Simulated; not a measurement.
# Li2Mn4O8, a composed functional: a self-consistent calculation at fixed positions

Program: an electronic-structure code (development build), plane waves with its own PAW datasets. The cell matches entry 1514041 of the Crystallography Open Database, at 0.974 times its volume per atom.

## Input

Lengths are in Å, energies in eV and positions fractional. Keys for the starting density, mixing and convergence are left out.

```yaml
crystal:
  lattice:
    - [0.0, 4.08485325, 4.08485325]
    - [4.08485325, 0.0, 4.08485325]
    - [4.08485325, 4.08485325, 0.0]
  atoms:
    - { symbol: Li, position: [0.125, 0.125, 0.125] }
    - { symbol: Li, position: [0.875, 0.875, 0.875] }
    - { symbol: Mn, position: [0.5, 0.5, 0.5] }
    - { symbol: Mn, position: [0.0, 0.5, 0.5] }
    - { symbol: Mn, position: [0.5, 0.5, 0.0] }
    - { symbol: Mn, position: [0.5, 0.0, 0.5] }
    - { symbol: O, position: [0.26214, 0.26214, 0.26214] }
    - { symbol: O, position: [0.28642, 0.73786, 0.73786] }
    - { symbol: O, position: [0.26214, 0.26214, 0.71358] }
    - { symbol: O, position: [0.73786, 0.28642, 0.73786] }
    - { symbol: O, position: [0.71358, 0.26214, 0.26214] }
    - { symbol: O, position: [0.73786, 0.73786, 0.73786] }
    - { symbol: O, position: [0.26214, 0.71358, 0.26214] }
    - { symbol: O, position: [0.73786, 0.73786, 0.28642] }
kpoints:
  mp_grid: { grid: [4, 4, 4], shift: [0.0, 0.0, 0.0] }
magnetization:
  spin_polarized: false
scf:
  occupations: { method: fermi_dirac }
  lower_state_search: "off"
hamiltonian:
  pseudopotentials: { kind: paw }
  xc: { exchange: rpbe, correlation: lda }
basis:
  ecutwfc: 420
```

## Result

- Free energy: -20755.5225 eV per cell, -1482.5373 eV per atom (its zero depends on the PAW datasets)
- Energy extrapolated to zero smearing: -20755.0925 eV per cell
- Valence electrons: 114
- k-points at the start of the run: 8
- Spin: not polarised

Electrons near each atom are the smooth valence density's integral over a sphere (radii in Å: Li 1.40, Mn 1.40, O 0.95). The spheres may overlap, only waves up to 11 Å⁻¹ are summed, and the values aren't ionic charges.

| Atom | Electrons |
|---|---|
| Li 1 | 3.68 |
| Li 2 | 3.68 |
| Mn 3 | 15.54 |
| Mn 4 | 15.54 |
| Mn 5 | 15.54 |
| Mn 6 | 15.54 |
| O 7 | 5.75 |
| O 8 | 5.75 |
| O 9 | 5.75 |
| O 10 | 5.75 |
| O 11 | 5.75 |
| O 12 | 5.75 |
| O 13 | 5.75 |
| O 14 | 5.75 |

Long-wave Fourier components of the smooth valence density, as its integral over the cell times exp(-iG·r), in electrons:

| h k l | d, Å | Re | Im |
|---|---|---|---|
| 0 0 1 | 4.717 | -26.6 | 0.00 |
| 0 1 0 | 4.717 | -26.6 | 0.00 |
| 1 0 0 | 4.717 | -26.6 | 0.00 |
| 1 1 1 | 4.717 | 26.6 | 0.00 |
| 1 2 1 | 2.888 | -4.50 | 0.00 |
| 2 1 1 | 2.888 | -4.50 | 0.00 |
| 0 1 -1 | 2.888 | 4.50 | 0.00 |
| 1 0 -1 | 2.888 | 4.50 | 0.00 |
| 1 1 2 | 2.888 | -4.50 | 0.00 |
| 1 -1 0 | 2.888 | 4.50 | 0.00 |
| 0 1 2 | 2.463 | -19.3 | 0.00 |
| 0 2 1 | 2.463 | -19.3 | 0.00 |
| 1 0 2 | 2.463 | -19.3 | 0.00 |
| 1 1 -1 | 2.463 | 19.3 | 0.00 |

This state isn't known to be the ground state.
